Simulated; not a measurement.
# NaK3Be2F8, r2SCAN: a self-consistent calculation at fixed positions

Program: an electronic-structure code (development build), plane waves with its own PAW datasets. The cell is disordered. It was generated, and needn't be a real material.

## Input

Lengths are in Å, energies in eV and positions fractional. Keys for the starting density, mixing and convergence are left out.

```yaml
crystal:
  lattice:
    - [6.307076, 1.150458, 0.917597]
    - [-0.473135, 5.261399, 0.022132]
    - [-0.004212, 0.05083, 6.26265]
  atoms:
    - { symbol: Na, position: [0.091381, 0.054119, 0.855804] }
    - { symbol: K, position: [0.392835, 0.131654, 0.358125] }
    - { symbol: K, position: [0.797324, 0.501176, 0.131678] }
    - { symbol: K, position: [0.60027, 0.002348, 0.82417] }
    - { symbol: Be, position: [0.325384, 0.433264, 0.995895] }
    - { symbol: Be, position: [0.337663, 0.576945, 0.645406] }
    - { symbol: F, position: [0.140529, 0.508329, 0.286654] }
    - { symbol: F, position: [0.74662, 0.601096, 0.597509] }
    - { symbol: F, position: [0.569782, 0.514937, 0.809254] }
    - { symbol: F, position: [0.184571, 0.831711, 0.16239] }
    - { symbol: F, position: [0.557017, 0.693103, 0.456622] }
    - { symbol: F, position: [0.854382, 0.342294, 0.700831] }
    - { symbol: F, position: [0.428809, 0.714409, 0.126138] }
    - { symbol: F, position: [0.110748, 0.611706, 0.864408] }
kpoints:
  mp_grid: { grid: [3, 4, 3], shift: [0.5, 0.5, 0.5] }
magnetization:
  spin_polarized: false
scf:
  occupations: { method: fermi_dirac, width: 0.0369 }
  lower_state_search: "off"
hamiltonian:
  pseudopotentials: { kind: paw }
  xc: r2scan
basis:
  ecutwfc: 500
```

## Result

- Free energy: -12772.1081 eV per cell, -912.2934 eV per atom (its zero depends on the PAW datasets)
- Energy extrapolated to zero smearing: -12772.0780 eV per cell
- Valence electrons: 96
- k-points at the start of the run: 18
- Spin: not polarised

Electrons near each atom are the smooth valence density's integral over a sphere (radii in Å: Na 1.40, K 1.40, Be 1.31, F 0.96). The spheres may overlap, only waves up to 11 Å⁻¹ are summed, and the values aren't ionic charges.

| Atom | Electrons |
|---|---|
| Na 1 | 8.33 |
| K 2 | 7.91 |
| K 3 | 7.89 |
| K 4 | 7.92 |
| Be 5 | 1.90 |
| Be 6 | 1.71 |
| F 7 | 6.70 |
| F 8 | 6.72 |
| F 9 | 6.79 |
| F 10 | 6.74 |
| F 11 | 6.73 |
| F 12 | 6.69 |
| F 13 | 6.78 |
| F 14 | 6.72 |

Long-wave Fourier components of the smooth valence density, as its integral over the cell times exp(-iG·r), in electrons:

| h k l | d, Å | Re | Im |
|---|---|---|---|
| 1 0 0 | 6.385 | -6.48 | -1.35 |
| 0 0 1 | 6.199 | 8.92 | 5.34 |
| 0 1 0 | 5.261 | -17.4 | 13.8 |
| 1 0 1 | 4.801 | -9.45 | -5.01 |
| 1 1 0 | 4.251 | 0.77 | -20.7 |
| 1 0 -1 | 4.162 | 24.6 | -12.6 |
| 0 1 -1 | 4.012 | -4.86 | 2.23 |
| 0 1 1 | 4.010 | 12.3 | 5.16 |
| 1 -1 0 | 3.893 | -7.15 | -5.22 |
| 1 1 1 | 3.671 | 15.9 | 8.60 |
| 1 -1 1 | 3.434 | -7.59 | 6.12 |
| 1 1 -1 | 3.361 | 9.19 | -1.49 |
| 2 0 0 | 3.192 | 1.52 | -16.0 |
| 1 -1 -1 | 3.175 | -5.84 | -7.30 |

This state isn't known to be the ground state.
